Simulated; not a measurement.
# Ge6Mo10, a composed functional: a self-consistent calculation at fixed positions

Program: an electronic-structure code (development build), plane waves with its own PAW datasets. The cell is a known structure type with other elements put in, at an estimated volume. It was generated, and needn't be a real material.

## Input

Lengths are in Å, energies in eV and positions fractional. Keys for the starting density, mixing and convergence are left out.

```yaml
crystal:
  lattice:
    - [3.764012, 6.519458, 0.0]
    - [-3.764012, 6.519458, 0.0]
    - [0.0, 0.0, 5.108716]
  atoms:
    - { symbol: Ge, position: [0.61, 0.39, 0.25] }
    - { symbol: Ge, position: [0.61, 0.0, 0.75] }
    - { symbol: Ge, position: [0.0, 0.61, 0.25] }
    - { symbol: Ge, position: [0.39, 0.61, 0.75] }
    - { symbol: Ge, position: [0.39, 0.0, 0.25] }
    - { symbol: Ge, position: [0.0, 0.39, 0.75] }
    - { symbol: Mo, position: [0.25, 0.75, 0.25] }
    - { symbol: Mo, position: [0.25, 0.0, 0.75] }
    - { symbol: Mo, position: [0.0, 0.25, 0.25] }
    - { symbol: Mo, position: [0.75, 0.25, 0.75] }
    - { symbol: Mo, position: [0.75, 0.0, 0.25] }
    - { symbol: Mo, position: [0.0, 0.75, 0.75] }
    - { symbol: Mo, position: [0.3333, 0.3334, 0.0] }
    - { symbol: Mo, position: [0.6666, 0.6667, 0.5] }
    - { symbol: Mo, position: [0.6667, 0.6666, 0.0] }
    - { symbol: Mo, position: [0.3334, 0.3333, 0.5] }
kpoints:
  mp_grid: { grid: [3, 3, 4], shift: [0.0, 0.0, 0.0] }
magnetization:
  spin_polarized: false
scf:
  occupations: { method: tetrahedron }
  lower_state_search: "off"
hamiltonian:
  pseudopotentials: { kind: paw }
  xc:
    exchange: { pbe: { weight: 1.0, kappa: 0.451, mu: 0.1531 } }
    correlation: { pbe: { weight: 1.0, beta: 0.0758 } }
basis:
  ecutwfc: 420
```

## Result

- Free energy: -74565.6952 eV per cell, -4660.3559 eV per atom (its zero depends on the PAW datasets)
- Valence electrons: 224
- k-points at the start of the run: 14
- Spin: not polarised

Electrons near each atom are the smooth valence density's integral over a sphere (radii in Å: Ge 1.40, Mo 1.40). The spheres may overlap, only waves up to 11 Å⁻¹ are summed, and the values aren't ionic charges.

| Atom | Electrons |
|---|---|
| Ge 1 | 13.48 |
| Ge 2 | 13.48 |
| Ge 3 | 13.48 |
| Ge 4 | 13.48 |
| Ge 5 | 13.48 |
| Ge 6 | 13.48 |
| Mo 7 | 12.57 |
| Mo 8 | 12.57 |
| Mo 9 | 12.57 |
| Mo 10 | 12.57 |
| Mo 11 | 12.57 |
| Mo 12 | 12.57 |
| Mo 13 | 12.98 |
| Mo 14 | 12.98 |
| Mo 15 | 12.98 |
| Mo 16 | 12.98 |

Long-wave Fourier components of the smooth valence density, as its integral over the cell times exp(-iG·r), in electrons:

| h k l | d, Å | Re | Im |
|---|---|---|---|
| 0 1 0 | 6.519 | -13.7 | 0.00 |
| 1 0 0 | 6.519 | -13.7 | 0.00 |
| 1 1 0 | 6.519 | -13.7 | 0.00 |
| 1 -1 0 | 3.764 | -10.3 | 0.00 |
| 1 2 0 | 3.764 | -10.3 | 0.00 |
| 2 1 0 | 3.764 | -10.3 | 0.00 |
| 0 2 0 | 3.260 | -5.57 | 0.00 |
| 2 0 0 | 3.260 | -5.57 | 0.00 |
| 2 2 0 | 3.260 | -5.58 | 0.00 |
| 1 -1 1 | 3.030 | -12.8 | 0.00 |
| 1 -1 -1 | 3.030 | 12.8 | 0.00 |
| 1 2 1 | 3.030 | -12.8 | 0.00 |
| 1 2 -1 | 3.030 | 12.8 | 0.00 |
| 2 1 1 | 3.030 | 12.8 | 0.00 |

This state isn't known to be the ground state.
